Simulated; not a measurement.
# VRb2F6, LDA: a self-consistent calculation at fixed positions

Program: an electronic-structure code (development build), plane waves with its own PAW datasets. The cell is a known structure type with other elements put in, at an estimated volume. It was generated, and needn't be a real material.

## Input

Lengths are in Å, energies in eV and positions fractional. Keys for the starting density, mixing and convergence are left out.

```yaml
crystal:
  lattice:
    - [0.0, 4.32824867, 4.32824867]
    - [4.32824867, 0.0, 4.32824867]
    - [4.32824867, 4.32824867, 0.0]
  atoms:
    - { symbol: V, position: [0.0, 0.0, 0.0] }
    - { symbol: Rb, position: [0.25, 0.25, 0.25] }
    - { symbol: Rb, position: [0.75, 0.75, 0.75] }
    - { symbol: F, position: [0.798, 0.202, 0.202] }
    - { symbol: F, position: [0.202, 0.798, 0.202] }
    - { symbol: F, position: [0.202, 0.798, 0.798] }
    - { symbol: F, position: [0.798, 0.202, 0.798] }
    - { symbol: F, position: [0.202, 0.202, 0.798] }
    - { symbol: F, position: [0.798, 0.798, 0.202] }
kpoints:
  mp_grid: { grid: [4, 4, 4], shift: [0.0, 0.0, 0.0] }
magnetization:
  spin_polarized: false
scf:
  occupations: { method: fermi_dirac }
  lower_state_search: "off"
hamiltonian:
  pseudopotentials: { kind: paw }
  xc: lda
basis:
  ecutwfc: 420
```

## Result

- Free energy: -13973.4974 eV per cell, -1552.6108 eV per atom (its zero depends on the PAW datasets)
- Energy extrapolated to zero smearing: -13973.3654 eV per cell
- Valence electrons: 73
- k-points at the start of the run: 8
- Spin: not polarised

Electrons near each atom are the smooth valence density's integral over a sphere (radii in Å: V 1.40, Rb 1.40, F 0.96). The spheres may overlap, only waves up to 11 Å⁻¹ are summed, and the values aren't ionic charges.

| Atom | Electrons |
|---|---|
| V 1 | 15.71 |
| Rb 2 | 7.42 |
| Rb 3 | 7.42 |
| F 4 | 6.75 |
| F 5 | 6.75 |
| F 6 | 6.75 |
| F 7 | 6.75 |
| F 8 | 6.75 |
| F 9 | 6.75 |

Long-wave Fourier components of the smooth valence density, as its integral over the cell times exp(-iG·r), in electrons:

| h k l | d, Å | Re | Im |
|---|---|---|---|
| 0 0 1 | 4.998 | 22.0 | 0.00 |
| 0 1 0 | 4.998 | 22.0 | 0.00 |
| 1 0 0 | 4.998 | 22.0 | 0.00 |
| 1 1 1 | 4.998 | 22.0 | 0.00 |
| 0 1 1 | 4.328 | 13.0 | 0.00 |
| 1 0 1 | 4.328 | 13.0 | 0.00 |
| 1 1 0 | 4.328 | 13.0 | 0.00 |
| 0 1 -1 | 3.061 | 9.65 | 0.00 |
| 1 0 -1 | 3.061 | 9.65 | 0.00 |
| 1 1 2 | 3.061 | 9.65 | 0.00 |
| 1 2 1 | 3.061 | 9.65 | 0.00 |
| 1 -1 0 | 3.061 | 9.65 | 0.00 |
| 2 1 1 | 3.061 | 9.65 | 0.00 |
| 0 1 2 | 2.610 | 5.40 | 0.00 |

This state isn't known to be the ground state.
